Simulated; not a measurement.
# Cd2K2Br2, PBE: a self-consistent calculation at fixed positions

Program: an electronic-structure code (development build), plane waves with its own PAW datasets. The cell is a known structure type with other elements put in, then strained and with its atoms displaced. It was generated, and needn't be a real material.

## Input

Lengths are in Å, energies in eV and positions fractional. Keys for the starting density, mixing and convergence are left out.

```yaml
crystal:
  lattice:
    - [0.006802, 3.912147, 0.009089]
    - [6.847388, -1.943986, -0.023159]
    - [1.918111, -0.011775, -6.679708]
  atoms:
    - { symbol: Cd, position: [0.352863, 0.736019, 0.853594] }
    - { symbol: Cd, position: [0.605788, 0.273354, 0.156616] }
    - { symbol: K, position: [0.133394, 0.256103, 0.658819] }
    - { symbol: K, position: [0.876435, 0.735499, 0.356537] }
    - { symbol: Br, position: [0.753618, 0.505302, 0.738273] }
    - { symbol: Br, position: [0.218346, 0.504547, 0.238546] }
kpoints:
  mp_grid: { grid: [5, 3, 3], shift: [0.0, 0.0, 0.5] }
magnetization:
  spin_polarized: false
scf:
  occupations: { method: fermi_dirac }
  lower_state_search: "off"
hamiltonian:
  pseudopotentials: { kind: paw }
  xc: pbe
total_charge: -1
basis:
  ecutwfc: 420
```

## Result

- Free energy: -25143.8184 eV per cell, -4190.6364 eV per atom (its zero depends on the PAW datasets)
- Energy extrapolated to zero smearing: -25143.7691 eV per cell
- Valence electrons: 73
- k-points at the start of the run: 23
- Spin: not polarised

Electrons near each atom are the smooth valence density's integral over a sphere (radii in Å: Cd 1.40, K 1.40, Br 1.40). The spheres may overlap, only waves up to 11 Å⁻¹ are summed, and the values aren't ionic charges.

| Atom | Electrons |
|---|---|
| Cd 1 | 18.82 |
| Cd 2 | 18.82 |
| K 3 | 7.99 |
| K 4 | 8.03 |
| Br 5 | 6.34 |
| Br 6 | 6.35 |

Long-wave Fourier components of the smooth valence density, as its integral over the cell times exp(-iG·r), in electrons:

| h k l | d, Å | Re | Im |
|---|---|---|---|
| 0 0 1 | 6.674 | 12.2 | -0.22 |
| 0 1 0 | 6.580 | -16.6 | 0.45 |
| 0 1 1 | 5.517 | -18.4 | 1.62 |
| 0 1 -1 | 4.144 | 14.2 | -0.65 |
| 1 0 0 | 3.755 | -12.3 | -2.92 |
| 1 -1 0 | 3.745 | -11.9 | -3.68 |
| 1 -1 -1 | 3.389 | 3.09 | 1.16 |
| 1 0 1 | 3.383 | 0.21 | -0.80 |
| 0 1 2 | 3.380 | -29.2 | 3.94 |
| 0 2 1 | 3.343 | -5.91 | 1.01 |
| 0 0 2 | 3.337 | -19.7 | -0.07 |
| 0 2 0 | 3.290 | -31.8 | 0.65 |
| 1 0 -1 | 3.172 | -31.3 | -4.53 |
| 1 -1 1 | 3.155 | -31.8 | -1.22 |

This state isn't known to be the ground state.
